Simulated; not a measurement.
# F6K2Rh, a composed functional: a self-consistent calculation at fixed positions

Program: an electronic-structure code (development build), plane waves with its own PAW datasets. The cell is a known structure type with other elements put in, at an estimated volume. It was generated, and needn't be a real material.

## Input

Lengths are in Å, energies in eV and positions fractional. Keys for the starting density, mixing and convergence are left out.

```yaml
crystal:
  lattice:
    - [5.862932, 0.0, 0.0]
    - [-2.931466, 5.07745, 0.0]
    - [0.0, 0.0, 4.710156]
  atoms:
    - { symbol: F, position: [0.1626, 0.8374, 0.226] }
    - { symbol: F, position: [0.1626, 0.3252, 0.226] }
    - { symbol: F, position: [0.6748, 0.8374, 0.226] }
    - { symbol: F, position: [0.8374, 0.1626, 0.774] }
    - { symbol: F, position: [0.3252, 0.1626, 0.774] }
    - { symbol: F, position: [0.8374, 0.6748, 0.774] }
    - { symbol: K, position: [0.3333, 0.6667, 0.7088] }
    - { symbol: K, position: [0.6667, 0.3333, 0.2912] }
    - { symbol: Rh, position: [0.0, 0.0, 0.0] }
kpoints:
  mp_grid: { grid: [4, 4, 4], shift: [0.0, 0.0, 0.0] }
magnetization:
  spin_polarized: false
scf:
  occupations: { method: fermi_dirac }
  lower_state_search: "off"
hamiltonian:
  pseudopotentials: { kind: paw }
  xc: { exchange: r2scan, correlation: pbesol }
basis:
  ecutwfc: 500
```

## Result

- Free energy: -14387.0965 eV per cell, -1598.5663 eV per atom (its zero depends on the PAW datasets)
- Energy extrapolated to zero smearing: -14386.9707 eV per cell
- Valence electrons: 77
- k-points at the start of the run: 24
- Spin: not polarised

Electrons near each atom are the smooth valence density's integral over a sphere (radii in Å: F 0.96, K 1.40, Rh 1.40). The spheres may overlap, only waves up to 11 Å⁻¹ are summed, and the values aren't ionic charges.

| Atom | Electrons |
|---|---|
| F 1 | 6.71 |
| F 2 | 6.71 |
| F 3 | 6.71 |
| F 4 | 6.71 |
| F 5 | 6.71 |
| F 6 | 6.71 |
| K 7 | 7.80 |
| K 8 | 7.80 |
| Rh 9 | 16.56 |

Long-wave Fourier components of the smooth valence density, as its integral over the cell times exp(-iG·r), in electrons:

| h k l | d, Å | Re | Im |
|---|---|---|---|
| 0 1 0 | 5.077 | 14.5 | 0.00 |
| 1 0 0 | 5.077 | 14.5 | 0.00 |
| 1 -1 0 | 5.077 | 14.5 | 0.00 |
| 0 0 1 | 4.710 | 15.8 | 0.00 |
| 0 1 1 | 3.453 | 13.9 | 0.00 |
| 0 1 -1 | 3.453 | 13.9 | 0.00 |
| 1 0 1 | 3.453 | 13.9 | 0.00 |
| 1 0 -1 | 3.453 | 13.9 | 0.00 |
| 1 -1 1 | 3.453 | 13.9 | 0.00 |
| 1 -1 -1 | 3.453 | 13.9 | 0.00 |
| 1 1 0 | 2.932 | 9.27 | 0.00 |
| 1 -2 0 | 2.932 | 9.27 | 0.00 |
| 2 -1 0 | 2.932 | 9.27 | 0.00 |
| 0 2 0 | 2.539 | -10.1 | 0.00 |

This state isn't known to be the ground state.
